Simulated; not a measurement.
# Rb2SiNaF6, PBE: a self-consistent calculation at fixed positions

Program: an electronic-structure code (development build), plane waves with its own PAW datasets. The cell is a known structure type with other elements put in, at an estimated volume. It was generated, and needn't be a real material.

## Input

Lengths are in Å, energies in eV and positions fractional. Keys for the starting density, mixing and convergence are left out.

```yaml
crystal:
  lattice:
    - [0.0, 4.284036, 4.284036]
    - [4.284036, 0.0, 4.284036]
    - [4.284036, 4.284036, 0.0]
  atoms:
    - { symbol: Rb, position: [0.25, 0.25, 0.25] }
    - { symbol: Rb, position: [0.75, 0.75, 0.75] }
    - { symbol: Si, position: [0.0, 0.0, 0.0] }
    - { symbol: Na, position: [0.5, 0.5, 0.5] }
    - { symbol: F, position: [0.765, 0.235, 0.235] }
    - { symbol: F, position: [0.235, 0.765, 0.235] }
    - { symbol: F, position: [0.235, 0.765, 0.765] }
    - { symbol: F, position: [0.765, 0.235, 0.765] }
    - { symbol: F, position: [0.235, 0.235, 0.765] }
    - { symbol: F, position: [0.765, 0.765, 0.235] }
kpoints:
  mp_grid: { grid: [4, 4, 4], shift: [0.0, 0.0, 0.0] }
magnetization:
  spin_polarized: false
scf:
  occupations: { method: fermi_dirac }
  lower_state_search: "off"
hamiltonian:
  pseudopotentials: { kind: paw }
  xc: pbe
basis:
  ecutwfc: 420
```

## Result

- Free energy: -13516.5900 eV per cell, -1351.6590 eV per atom (its zero depends on the PAW datasets)
- Energy extrapolated to zero smearing: -13516.5391 eV per cell
- Valence electrons: 73
- k-points at the start of the run: 8
- Spin: not polarised

Electrons near each atom are the smooth valence density's integral over a sphere (radii in Å: Rb 1.40, Si 1.40, Na 1.40, F 0.96). The spheres may overlap, only waves up to 11 Å⁻¹ are summed, and the values aren't ionic charges.

| Atom | Electrons |
|---|---|
| Rb 1 | 7.46 |
| Rb 2 | 7.46 |
| Si 3 | 3.51 |
| Na 4 | 8.46 |
| F 5 | 6.69 |
| F 6 | 6.69 |
| F 7 | 6.69 |
| F 8 | 6.69 |
| F 9 | 6.69 |
| F 10 | 6.69 |

Long-wave Fourier components of the smooth valence density, as its integral over the cell times exp(-iG·r), in electrons:

| h k l | d, Å | Re | Im |
|---|---|---|---|
| 0 0 1 | 4.947 | -1.91 | 0.00 |
| 0 1 0 | 4.947 | -1.91 | 0.00 |
| 1 0 0 | 4.947 | -1.91 | 0.00 |
| 1 1 1 | 4.947 | -1.91 | 0.00 |
| 0 1 1 | 4.284 | 10.3 | 0.00 |
| 1 0 1 | 4.284 | 10.3 | 0.00 |
| 1 1 0 | 4.284 | 10.3 | 0.00 |
| 0 1 -1 | 3.029 | 5.35 | 0.00 |
| 1 0 -1 | 3.029 | 5.35 | 0.00 |
| 1 1 2 | 3.029 | 5.35 | 0.00 |
| 1 2 1 | 3.029 | 5.35 | 0.00 |
| 1 -1 0 | 3.029 | 5.35 | 0.00 |
| 2 1 1 | 3.029 | 5.35 | 0.00 |
| 0 1 2 | 2.583 | -6.64 | 0.00 |

This state isn't known to be the ground state.
